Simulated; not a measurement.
# WF3, r2SCAN: a self-consistent calculation at fixed positions

Program: an electronic-structure code (development build), plane waves with its own PAW datasets. The system is an isolated atom, molecule or cluster in a periodic box.

## Input

Lengths are in Å, energies in eV and positions fractional. Keys for the starting density, mixing and convergence are left out.

```yaml
crystal:
  lattice:
    - [9.418205, 0.0, 0.0]
    - [0.0, 10.448277, 0.0]
    - [0.0, 0.0, 10.138502]
  atoms:
    - { symbol: W, position: [0.478554789, 0.487645034, 0.459865129], spin: 1 }
    - { symbol: F, position: [0.374923521, 0.472678323, 0.651713186] }
    - { symbol: F, position: [0.625076479, 0.337960637, 0.395595799] }
    - { symbol: F, position: [0.457428199, 0.662039363, 0.348286814] }
kpoints:
  mp_grid: { grid: [1, 1, 1], shift: [0.0, 0.0, 0.0] }
magnetization:
  spin_polarized: true
scf:
  occupations: { method: fermi_dirac, width: 0.0103 }
hamiltonian:
  pseudopotentials: { kind: paw }
  xc: r2scan
total_charge: 1
basis:
  ecutwfc: 500
```

## Result

- Free energy: -12813.4199 eV per cell, -3203.3550 eV per atom (its zero depends on the PAW datasets)
- Energy extrapolated to zero smearing: -12813.4199 eV per cell
- Valence electrons: 34
- k-points at the start of the run: 1
- Spin: collinear
- Total spin moment of the cell: about 2.0 μB

Electrons near each atom are the smooth valence density's integral over a sphere (radii in Å: W 1.40, F 0.96). The spheres may overlap, only waves up to 11 Å⁻¹ are summed, and the values aren't ionic charges. The spin moments are the program's own, from other spheres that don't overlap.

| Atom | Electrons | Spin moment, μB |
|---|---|---|
| W 1 | 11.42 | 1.15 |
| F 2 | 6.52 | -0.02 |
| F 3 | 6.52 | -0.05 |
| F 4 | 6.51 | -0.10 |

Long-wave Fourier components of the smooth valence density, as its integral over the cell times exp(-iG·r), in electrons:

| h k l | d, Å | Re | Im |
|---|---|---|---|
| 0 1 0 | 10.448 | -26.1 | -2.14 |
| 0 0 1 | 10.139 | -25.1 | -7.18 |
| 1 0 0 | 9.418 | -28.2 | -3.40 |
| 0 1 1 | 7.276 | 21.6 | 5.18 |
| 0 1 -1 | 7.276 | 17.8 | 0.34 |
| 1 1 0 | 6.996 | 26.4 | 4.85 |
| 1 -1 0 | 6.996 | 17.1 | 4.43 |
| 1 0 1 | 6.900 | 26.1 | 8.54 |
| 1 0 -1 | 6.900 | 16.0 | -5.61 |
| 1 1 1 | 5.758 | -26.8 | -11.2 |
| 1 1 -1 | 5.758 | -13.6 | 3.44 |
| 1 -1 1 | 5.758 | -15.0 | -0.20 |
| 1 -1 -1 | 5.758 | -11.5 | -2.55 |
| 0 2 0 | 5.224 | 10.5 | 3.79 |

This state isn't known to be the ground state.
